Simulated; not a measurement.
# Cl2N2Hf2, PBE: a self-consistent calculation at fixed positions

Program: an electronic-structure code (development build), plane waves with its own PAW datasets. The cell is a known structure type with other elements put in, then strained and with its atoms displaced. It was generated, and needn't be a real material.

## Input

Lengths are in Å, energies in eV and positions fractional. Keys for the starting density, mixing and convergence are left out.

```yaml
crystal:
  lattice:
    - [4.13097, -0.054907, -0.050492]
    - [-0.047496, 3.518808, 0.037085]
    - [-0.106024, 0.090023, 8.502633]
  atoms:
    - { symbol: Cl, position: [0.265184, 0.291904, 0.322533] }
    - { symbol: Cl, position: [0.749516, 0.77448, 0.664232] }
    - { symbol: "N", position: [0.214546, 0.280453, 0.965532] }
    - { symbol: "N", position: [0.801521, 0.752169, 0.016923] }
    - { symbol: Hf, position: [0.303764, 0.801288, 0.096721] }
    - { symbol: Hf, position: [0.723993, 0.262418, 0.881329] }
kpoints:
  mp_grid: { grid: [4, 5, 2], shift: [0.5, 0.5, 0.5] }
magnetization:
  spin_polarized: false
scf:
  occupations: { method: fermi_dirac }
  lower_state_search: "off"
hamiltonian:
  pseudopotentials: { kind: paw }
  xc: pbe
basis:
  ecutwfc: 420
```

## Result

- Free energy: -34379.5134 eV per cell, -5729.9189 eV per atom (its zero depends on the PAW datasets)
- Energy extrapolated to zero smearing: -34379.5134 eV per cell
- Valence electrons: 76
- k-points at the start of the run: 20
- Spin: not polarised

Electrons near each atom are the smooth valence density's integral over a sphere (radii in Å: Cl 1.28, N 1.02, Hf 1.40). The spheres may overlap, only waves up to 11 Å⁻¹ are summed, and the values aren't ionic charges.

| Atom | Electrons |
|---|---|
| Cl 1 | 6.25 |
| Cl 2 | 6.28 |
| N 3 | 5.06 |
| N 4 | 5.05 |
| Hf 5 | 24.26 |
| Hf 6 | 24.26 |

Long-wave Fourier components of the smooth valence density, as its integral over the cell times exp(-iG·r), in electrons:

| h k l | d, Å | Re | Im |
|---|---|---|---|
| 0 0 1 | 8.499 | 41.2 | 2.87 |
| 0 0 2 | 4.250 | 11.6 | 1.72 |
| 1 0 0 | 4.129 | -8.29 | 0.79 |
| 1 0 -1 | 3.750 | 25.0 | -3.31 |
| 1 0 1 | 3.679 | -35.3 | 0.62 |
| 0 1 0 | 3.517 | 3.38 | -0.75 |
| 0 1 1 | 3.274 | 19.8 | -2.30 |
| 0 1 -1 | 3.227 | -13.3 | 3.58 |
| 1 0 -2 | 2.998 | 24.2 | -6.12 |
| 1 0 2 | 2.926 | -24.6 | -1.30 |
| 0 0 3 | 2.833 | -2.19 | -1.26 |
| 0 1 2 | 2.737 | 39.2 | -2.66 |
| 1 -1 0 | 2.713 | -19.9 | -2.34 |
| 0 1 -2 | 2.683 | -35.5 | 11.9 |

This state isn't known to be the ground state.
